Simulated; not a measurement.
# Rh4Lu2Si4, r2SCAN: a self-consistent calculation at fixed positions

Program: an electronic-structure code (development build), plane waves with its own PAW datasets. The cell is strained, with displaced atoms. It was generated, and needn't be a real material.

## Input

Lengths are in Å, energies in eV and positions fractional. Keys for the starting density, mixing and convergence are left out.

```yaml
crystal:
  lattice:
    - [-0.021085, 8.250221, 0.215923]
    - [4.090559, -0.010543, 0.033412]
    - [1.998785, 1.924086, -5.042342]
  atoms:
    - { symbol: Rh, position: [0.379641, 0.248093, 0.504183] }
    - { symbol: Rh, position: [0.874328, 0.254058, 0.49254] }
    - { symbol: Rh, position: [0.128626, 0.736006, 0.504016] }
    - { symbol: Rh, position: [0.619661, 0.753071, 0.505502] }
    - { symbol: Lu, position: [0.001012, 0.99173, 0.999586] }
    - { symbol: Lu, position: [0.498429, 0.021205, 0.997309] }
    - { symbol: Si, position: [0.186341, 0.3515, 0.273821] }
    - { symbol: Si, position: [0.688338, 0.364497, 0.268951] }
    - { symbol: Si, position: [0.319051, 0.64348, 0.718048] }
    - { symbol: Si, position: [0.815488, 0.627322, 0.731455] }
kpoints:
  mp_grid: { grid: [3, 5, 4], shift: [0.5, 0.5, 0.5] }
magnetization:
  spin_polarized: false
scf:
  occupations: { method: fermi_dirac }
  lower_state_search: "off"
hamiltonian:
  pseudopotentials: { kind: paw }
  xc: r2scan
basis:
  ecutwfc: 500
```

## Result

- Free energy: -57714.9796 eV per cell, -5771.4980 eV per atom (its zero depends on the PAW datasets)
- Energy extrapolated to zero smearing: -57714.8963 eV per cell
- Valence electrons: 134
- k-points at the start of the run: 30
- Spin: not polarised

Electrons near each atom are the smooth valence density's integral over a sphere (radii in Å: Rh 1.40, Lu 1.40, Si 1.40). The spheres may overlap, only waves up to 11 Å⁻¹ are summed, and the values aren't ionic charges.

| Atom | Electrons |
|---|---|
| Rh 1 | 16.67 |
| Rh 2 | 16.63 |
| Rh 3 | 16.65 |
| Rh 4 | 16.64 |
| Lu 5 | 22.68 |
| Lu 6 | 22.69 |
| Si 7 | 3.79 |
| Si 8 | 3.87 |
| Si 9 | 4.01 |
| Si 10 | 3.76 |

Long-wave Fourier components of the smooth valence density, as its integral over the cell times exp(-iG·r), in electrons:

| h k l | d, Å | Re | Im |
|---|---|---|---|
| 1 0 0 | 7.786 | -1.03 | -0.58 |
| 1 0 1 | 5.120 | 1.62 | -1.08 |
| 0 0 1 | 5.107 | -16.2 | 0.96 |
| 2 0 0 | 3.893 | 34.7 | 0.31 |
| 0 1 0 | 3.819 | 32.7 | -1.73 |
| 0 1 1 | 3.776 | 33.5 | -1.32 |
| 2 0 1 | 3.754 | 34.1 | 0.61 |
| 1 0 -1 | 3.739 | 0.28 | 1.17 |
| 1 -1 0 | 3.609 | -1.88 | -3.06 |
| 1 1 1 | 3.575 | -0.05 | 1.87 |
| 1 1 0 | 3.273 | -0.34 | 3.12 |
| 1 -1 -1 | 3.244 | 1.53 | -4.73 |
| 2 -1 0 | 2.911 | -4.54 | 2.15 |
| 2 1 1 | 2.895 | -4.51 | -0.77 |

This state isn't known to be the ground state.
